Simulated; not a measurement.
# As2Cd2Ca, r2SCAN: a self-consistent calculation at fixed positions

Program: an electronic-structure code (development build), plane waves with its own PAW datasets. The cell matches entry 7221220 of the Crystallography Open Database, at 1.029 times its volume per atom.

## Input

Lengths are in Å, energies in eV and positions fractional. Keys for the starting density, mixing and convergence are left out.

```yaml
crystal:
  lattice:
    - [4.433129, 0.0, 0.0]
    - [-2.216565, 3.839205, 0.0]
    - [0.0, 0.0, 7.252927]
  atoms:
    - { symbol: As, position: [0.3333, 0.6667, 0.2382] }
    - { symbol: As, position: [0.6667, 0.3333, 0.7618] }
    - { symbol: Cd, position: [0.3333, 0.6667, 0.6331] }
    - { symbol: Cd, position: [0.6667, 0.3333, 0.3669] }
    - { symbol: Ca, position: [0.0, 0.0, 0.0] }
kpoints:
  mp_grid: { grid: [5, 5, 3], shift: [0.0, 0.0, 0.5] }
magnetization:
  spin_polarized: false
scf:
  occupations: { method: cold, width: 0.0681 }
  lower_state_search: "off"
hamiltonian:
  pseudopotentials: { kind: paw }
  xc: r2scan
basis:
  ecutwfc: 500
```

## Result

- Free energy: -28090.8925 eV per cell, -5618.1785 eV per atom (its zero depends on the PAW datasets)
- Energy extrapolated to zero smearing: -28090.8925 eV per cell
- Valence electrons: 80
- k-points at the start of the run: 24
- Spin: not polarised

Electrons near each atom are the smooth valence density's integral over a sphere (radii in Å: As 1.40, Cd 1.40, Ca 1.40). The spheres may overlap, only waves up to 11 Å⁻¹ are summed, and the values aren't ionic charges.

| Atom | Electrons |
|---|---|
| As 1 | 14.16 |
| As 2 | 14.16 |
| Cd 3 | 18.72 |
| Cd 4 | 18.72 |
| Ca 5 | 8.38 |

Long-wave Fourier components of the smooth valence density, as its integral over the cell times exp(-iG·r), in electrons:

| h k l | d, Å | Re | Im |
|---|---|---|---|
| 0 0 1 | 7.253 | -14.0 | 0.00 |
| 0 1 0 | 3.839 | -20.4 | 0.00 |
| 1 0 0 | 3.839 | -20.4 | 0.00 |
| 1 -1 0 | 3.839 | -20.5 | 0.00 |
| 0 0 2 | 3.627 | -19.1 | 0.00 |
| 0 1 1 | 3.393 | 15.2 | 0.00 |
| 0 1 -1 | 3.393 | 14.8 | 0.00 |
| 1 0 1 | 3.393 | 14.8 | 0.00 |
| 1 0 -1 | 3.393 | 15.2 | 0.00 |
| 1 -1 1 | 3.393 | 15.2 | 0.00 |
| 1 -1 -1 | 3.393 | 14.8 | 0.00 |
| 0 1 2 | 2.636 | 38.7 | 0.00 |
| 0 1 -2 | 2.636 | -8.16 | 0.00 |
| 1 0 2 | 2.636 | -8.16 | 0.00 |

This state isn't known to be the ground state.
